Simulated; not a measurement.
# C2Rh4B4Ce2, PBE +U: a self-consistent calculation at fixed positions

Program: an electronic-structure code (development build), plane waves with its own PAW datasets. The cell is a slab in vacuum. It was generated, and needn't be a real material.

## Input

Lengths are in Å, energies in eV and positions fractional. Keys for the starting density, mixing and convergence are left out.

```yaml
crystal:
  lattice:
    - [5.805205, 0.0, 0.0]
    - [-0.136686, 5.447863, 0.0]
    - [0.0, 0.0, 20.8502743]
  atoms:
    - { symbol: C, position: [0.091612, 0.73992, 0.44194056] }
    - { symbol: C, position: [0.342641, 0.246404, 0.55975798] }
    - { symbol: Rh, position: [0.620103, 0.502313, 0.44457487], spin: 1.0 }
    - { symbol: Rh, position: [0.856534, 0.002102, 0.55322988], spin: 1.0 }
    - { symbol: Rh, position: [0.619508, 0.004791, 0.44712453], spin: -1.0 }
    - { symbol: Rh, position: [0.860494, 0.50172, 0.56020726], spin: -1.0 }
    - { symbol: B, position: [0.889647, 0.748287, 0.47545544] }
    - { symbol: B, position: [0.119275, 0.240731, 0.5923315] }
    - { symbol: B, position: [0.343412, 0.754813, 0.4076685] }
    - { symbol: B, position: [0.569297, 0.234224, 0.52440224] }
    - { symbol: Ce, position: [0.113258, 0.249558, 0.44450603], spin: -1.0 }
    - { symbol: Ce, position: [0.362906, 0.74912, 0.55854965], spin: 1.0 }
kpoints:
  mp_grid: { grid: [3, 4, 1], shift: [0.5, 0.5, 0.0] }
magnetization:
  spin_polarized: true
scf:
  occupations: { method: fermi_dirac }
hamiltonian:
  pseudopotentials: { kind: paw }
  xc: pbe
  hubbard:
    sites: [{ species: Ce, l: f, u_eff: 2.78 }]
    projectors: all-electron-ortho-atomic
efield:
  axis: 3
  dipole_correction: true
  amplitude: 0.265
basis:
  ecutwfc: 420
```

## Result

- Free energy: -39886.3821 eV per cell, -3323.8652 eV per atom (its zero depends on the PAW datasets)
- Energy extrapolated to zero smearing: -39886.2652 eV per cell
- Valence electrons: 112
- k-points at the start of the run: 6
- Spin: collinear
- Total spin moment of the cell: about 0.0 μB

Electrons near each atom are the smooth valence density's integral over a sphere (radii in Å: C 1.06, Rh 1.40, B 1.15, Ce 1.40). The spheres may overlap, only waves up to 11 Å⁻¹ are summed, and the values aren't ionic charges. The spin moments are the program's own, from other spheres that don't overlap.

| Atom | Electrons | Spin moment, μB |
|---|---|---|
| C 1 | 4.13 | 0.01 |
| C 2 | 4.14 | -0.01 |
| Rh 3 | 16.38 | 0.01 |
| Rh 4 | 16.51 | 0.00 |
| Rh 5 | 16.51 | 0.00 |
| Rh 6 | 16.33 | 0.00 |
| B 7 | 3.74 | 0.00 |
| B 8 | 3.18 | 0.00 |
| B 9 | 2.78 | 0.00 |
| B 10 | 3.38 | 0.00 |
| Ce 11 | 9.30 | -0.93 |
| Ce 12 | 9.27 | 0.94 |

Long-wave Fourier components of the smooth valence density, as its integral over the cell times exp(-iG·r), in electrons:

| h k l | d, Å | Re | Im |
|---|---|---|---|
| 0 0 1 | 20.850 | -103 | 0.68 |
| 0 0 2 | 10.425 | 79.7 | -1.09 |
| 0 0 3 | 6.950 | -47.5 | 1.00 |
| 1 0 0 | 5.803 | -0.92 | 25.1 |
| 1 0 1 | 5.591 | 0.41 | -15.1 |
| 1 0 -1 | 5.591 | 1.57 | -32.9 |
| 0 1 0 | 5.448 | 0.24 | -0.29 |
| 0 1 1 | 5.271 | -0.51 | 0.11 |
| 0 1 -1 | 5.271 | -0.51 | 0.52 |
| 0 0 4 | 5.213 | 14.0 | -0.37 |
| 1 0 2 | 5.071 | -0.20 | 4.72 |
| 1 0 -2 | 5.071 | -2.14 | 36.7 |
| 0 1 2 | 4.828 | 1.63 | -0.08 |
| 0 1 -2 | 4.828 | 0.83 | -0.65 |

This state isn't known to be the ground state. An open f shell has many self-consistent states, and a run often ends in a higher one.
